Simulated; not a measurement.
# Ce4Rh3RuSb4, a composed functional: a self-consistent calculation at fixed positions

Program: an electronic-structure code (development build), plane waves with its own PAW datasets. The cell is a crystal's, with a point defect. It was generated, and needn't be a real material.

## Input

Lengths are in Å, energies in eV and positions fractional. Keys for the starting density, mixing and convergence are left out.

```yaml
crystal:
  lattice:
    - [7.399648, 0.094149, 0.017167]
    - [0.058668, 4.633635, 0.027677]
    - [0.018219, 0.047137, 7.593056]
  atoms:
    - { symbol: Ce, position: [0.999972, 0.242379, 0.697734] }
    - { symbol: Ce, position: [0.483677, 0.763019, 0.198192] }
    - { symbol: Ce, position: [0.511796, 0.256925, 0.806688] }
    - { symbol: Ce, position: [0.988983, 0.725465, 0.308099] }
    - { symbol: Rh, position: [0.318947, 0.265412, 0.412501] }
    - { symbol: Ru, position: [0.198498, 0.749374, 0.925165] }
    - { symbol: Rh, position: [0.805341, 0.231156, 0.085984] }
    - { symbol: Rh, position: [0.708642, 0.755563, 0.56975] }
    - { symbol: Sb, position: [0.190267, 0.248328, 0.08299] }
    - { symbol: Sb, position: [0.31354, 0.743756, 0.582911] }
    - { symbol: Sb, position: [0.693374, 0.244295, 0.39215] }
    - { symbol: Sb, position: [0.793868, 0.726956, 0.920008] }
kpoints:
  mp_grid: { grid: [3, 4, 3], shift: [0.5, 0.0, 0.0] }
magnetization:
  spin_polarized: false
scf:
  occupations: { method: fermi_dirac, width: 0.0312 }
  lower_state_search: "off"
hamiltonian:
  pseudopotentials: { kind: paw }
  xc: { exchange: r2scan, correlation: pbesol }
basis:
  ecutwfc: 500
```

## Result

- Free energy: -77612.3021 eV per cell, -6467.6918 eV per atom (its zero depends on the PAW datasets)
- Energy extrapolated to zero smearing: -77612.2860 eV per cell
- Valence electrons: 175
- k-points at the start of the run: 19
- Spin: not polarised

Electrons near each atom are the smooth valence density's integral over a sphere (radii in Å: Ce 1.40, Rh 1.40, Ru 1.40, Sb 1.40). The spheres may overlap, only waves up to 11 Å⁻¹ are summed, and the values aren't ionic charges.

| Atom | Electrons |
|---|---|
| Ce 1 | 9.31 |
| Ce 2 | 9.40 |
| Ce 3 | 9.33 |
| Ce 4 | 9.38 |
| Rh 5 | 16.43 |
| Ru 6 | 15.25 |
| Rh 7 | 16.53 |
| Rh 8 | 16.39 |
| Sb 9 | 13.45 |
| Sb 10 | 13.39 |
| Sb 11 | 13.49 |
| Sb 12 | 13.41 |

Long-wave Fourier components of the smooth valence density, as its integral over the cell times exp(-iG·r), in electrons:

| h k l | d, Å | Re | Im |
|---|---|---|---|
| 0 0 1 | 7.593 | 0.17 | -4.96 |
| 1 0 0 | 7.398 | -1.91 | 2.80 |
| 1 0 1 | 5.311 | 20.3 | 0.72 |
| 1 0 -1 | 5.287 | 19.1 | -1.01 |
| 0 1 0 | 4.632 | -1.42 | -1.05 |
| 0 1 1 | 3.976 | -21.2 | -3.26 |
| 1 1 0 | 3.972 | -0.79 | 2.02 |
| 0 1 -1 | 3.933 | 23.3 | -1.73 |
| 1 -1 0 | 3.882 | 0.02 | 2.14 |
| 0 0 2 | 3.796 | 25.8 | 1.44 |
| 2 0 0 | 3.699 | -45.1 | 4.68 |
| 1 1 1 | 3.538 | 10.5 | -4.28 |
| 1 1 -1 | 3.501 | 4.72 | -3.86 |
| 1 -1 -1 | 3.467 | -8.15 | -2.41 |

This state isn't known to be the ground state.
